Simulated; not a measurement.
# Bi2Ag2Cs4Br12, r2SCAN: a self-consistent calculation at fixed positions

Program: an electronic-structure code (development build), plane waves with its own PAW datasets. The cell is strained, with displaced atoms. It was generated, and needn't be a real material.

## Input

Lengths are in Å, energies in eV and positions fractional. Keys for the starting density, mixing and convergence are left out.

```yaml
crystal:
  lattice:
    - [-5.65925, 0.016307, 5.681252]
    - [5.718668, -0.129513, 5.74067]
    - [-0.14582, 11.256164, -0.113206]
  atoms:
    - { symbol: Bi, position: [0.003542, 0.980055, 0.996354] }
    - { symbol: Bi, position: [0.525867, 0.497347, 0.476387] }
    - { symbol: Ag, position: [0.011657, 0.995875, 0.473759] }
    - { symbol: Ag, position: [0.537337, 0.507402, 0.03121] }
    - { symbol: Cs, position: [0.026026, 0.487732, 0.26414] }
    - { symbol: Cs, position: [0.51344, 0.005607, 0.74218] }
    - { symbol: Cs, position: [0.965856, 0.48735, 0.75908] }
    - { symbol: Cs, position: [0.499889, 0.978966, 0.261214] }
    - { symbol: Br, position: [0.978665, 0.972604, 0.234334] }
    - { symbol: Br, position: [0.544284, 0.532824, 0.742035] }
    - { symbol: Br, position: [0.26954, 0.740239, 0.016864] }
    - { symbol: Br, position: [0.784658, 0.276871, 0.498928] }
    - { symbol: Br, position: [0.028513, 0.025866, 0.743447] }
    - { symbol: Br, position: [0.52769, 0.497074, 0.251577] }
    - { symbol: Br, position: [0.259724, 0.734707, 0.478802] }
    - { symbol: Br, position: [0.765005, 0.249661, 0.001115] }
    - { symbol: Br, position: [0.235585, 0.278243, 0.009969] }
    - { symbol: Br, position: [0.733142, 0.74291, 0.479752] }
    - { symbol: Br, position: [0.224209, 0.234307, 0.514325] }
    - { symbol: Br, position: [0.752535, 0.76235, 0.996982] }
kpoints:
  mp_grid: { grid: [3, 3, 2], shift: [0.5, 0.0, 0.0] }
magnetization:
  spin_polarized: false
scf:
  occupations: { method: fermi_dirac }
  lower_state_search: "off"
hamiltonian:
  pseudopotentials: { kind: paw }
  xc: r2scan
basis:
  ecutwfc: 500
```

## Result

- Free energy: -96312.4684 eV per cell, -4815.6234 eV per atom (its zero depends on the PAW datasets)
- Energy extrapolated to zero smearing: -96312.4683 eV per cell
- Valence electrons: 188
- k-points at the start of the run: 10
- Spin: not polarised

Electrons near each atom are the smooth valence density's integral over a sphere (radii in Å: Bi 1.40, Ag 1.40, Cs 1.40, Br 1.40). The spheres may overlap, only waves up to 11 Å⁻¹ are summed, and the values aren't ionic charges.

| Atom | Electrons |
|---|---|
| Bi 1 | 12.59 |
| Bi 2 | 12.70 |
| Ag 3 | 17.89 |
| Ag 4 | 17.93 |
| Cs 5 | 6.67 |
| Cs 6 | 6.66 |
| Cs 7 | 6.68 |
| Cs 8 | 6.67 |
| Br 9 | 6.16 |
| Br 10 | 6.09 |
| Br 11 | 6.08 |
| Br 12 | 6.12 |
| Br 13 | 6.08 |
| Br 14 | 6.27 |
| Br 15 | 6.11 |
| Br 16 | 6.10 |
| Br 17 | 6.07 |
| Br 18 | 6.15 |
| Br 19 | 6.11 |
| Br 20 | 6.15 |

Long-wave Fourier components of the smooth valence density, as its integral over the cell times exp(-iG·r), in electrons:

| h k l | d, Å | Re | Im |
|---|---|---|---|
| 0 0 1 | 11.252 | -1.08 | -10.4 |
| 0 1 0 | 8.100 | -2.52 | 3.53 |
| 1 0 0 | 8.019 | 2.41 | 7.94 |
| 0 1 -1 | 6.677 | -12.6 | -0.91 |
| 1 0 1 | 6.543 | -9.55 | 6.03 |
| 1 0 -1 | 6.517 | -6.40 | 0.43 |
| 0 1 1 | 6.475 | -4.43 | 5.17 |
| 1 1 0 | 5.710 | 52.4 | -15.0 |
| 1 -1 0 | 5.687 | 53.7 | -3.38 |
| 0 0 2 | 5.626 | 51.2 | 3.34 |
| 1 1 -1 | 5.133 | -4.03 | 11.8 |
| 1 -1 1 | 5.129 | 1.75 | -5.97 |
| 1 1 1 | 5.052 | 4.87 | -4.77 |
| 1 -1 -1 | 5.024 | -0.51 | 6.32 |

This state isn't known to be the ground state.
